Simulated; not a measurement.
# Mo2, r2SCAN0: a self-consistent calculation at fixed positions

Program: an electronic-structure code (development build), plane waves with its own PAW datasets. The cell is a known structure type with other elements put in, at an estimated volume. It was generated, and needn't be a real material.

## Input

Lengths are in Å, energies in eV and positions fractional. Keys for the starting density, mixing and convergence are left out.

```yaml
crystal:
  lattice:
    - [1.430359, 2.477454, 0.0]
    - [-1.430359, 2.477454, 0.0]
    - [0.0, 0.0, 4.479447]
  atoms:
    - { symbol: Mo, position: [0.33333, 0.33334, 0.25], spin: 2.0 }
    - { symbol: Mo, position: [0.66666, 0.66667, 0.75], spin: 2.0 }
kpoints:
  mp_grid: { grid: [7, 7, 4], shift: [0, 0, 0] }
magnetization:
  spin_polarized: true
scf:
  occupations: { method: methfessel_paxton, width: 0.0293 }
hamiltonian:
  pseudopotentials: { kind: paw }
  xc: r2scan0
basis:
  ecutwfc: 500
```

## Result

- Free energy: -9931.1607 eV per cell, -4965.5803 eV per atom (its zero depends on the PAW datasets)
- Energy extrapolated to zero smearing: -9931.1607 eV per cell
- Valence electrons: 28
- k-points at the start of the run: 24
- Spin: collinear
- Total spin moment of the cell: about 0.0 μB

Electrons near each atom are the smooth valence density's integral over a sphere (radii in Å: Mo 1.40). The spheres may overlap, only waves up to 11 Å⁻¹ are summed, and the values aren't ionic charges. The spin moments are the program's own, from other spheres that don't overlap.

| Atom | Electrons | Spin moment, μB |
|---|---|---|
| Mo 1 | 12.82 | 0.01 |
| Mo 2 | 12.82 | 0.01 |

Long-wave Fourier components of the smooth valence density, as its integral over the cell times exp(-iG·r), in electrons:

| h k l | d, Å | Re | Im |
|---|---|---|---|
| 0 1 0 | 2.478 | -6.11 | 0.00 |
| 1 0 0 | 2.478 | -6.11 | 0.00 |
| 1 1 0 | 2.478 | -6.11 | 0.00 |
| 0 0 2 | 2.240 | -10.3 | 0.00 |
| 1 1 1 | 2.168 | 8.52 | 0.00 |
| 1 1 -1 | 2.168 | -8.52 | 0.00 |
| 0 1 1 | 2.168 | -8.52 | 0.00 |
| 0 1 -1 | 2.168 | 8.52 | 0.00 |
| 1 0 1 | 2.168 | -8.52 | 0.00 |
| 1 0 -1 | 2.168 | 8.52 | 0.00 |
| 0 1 2 | 1.661 | 2.95 | 0.00 |
| 0 1 -2 | 1.661 | 2.95 | 0.00 |
| 1 0 2 | 1.661 | 2.95 | 0.00 |
| 1 0 -2 | 1.661 | 2.95 | 0.00 |

This state isn't known to be the ground state.
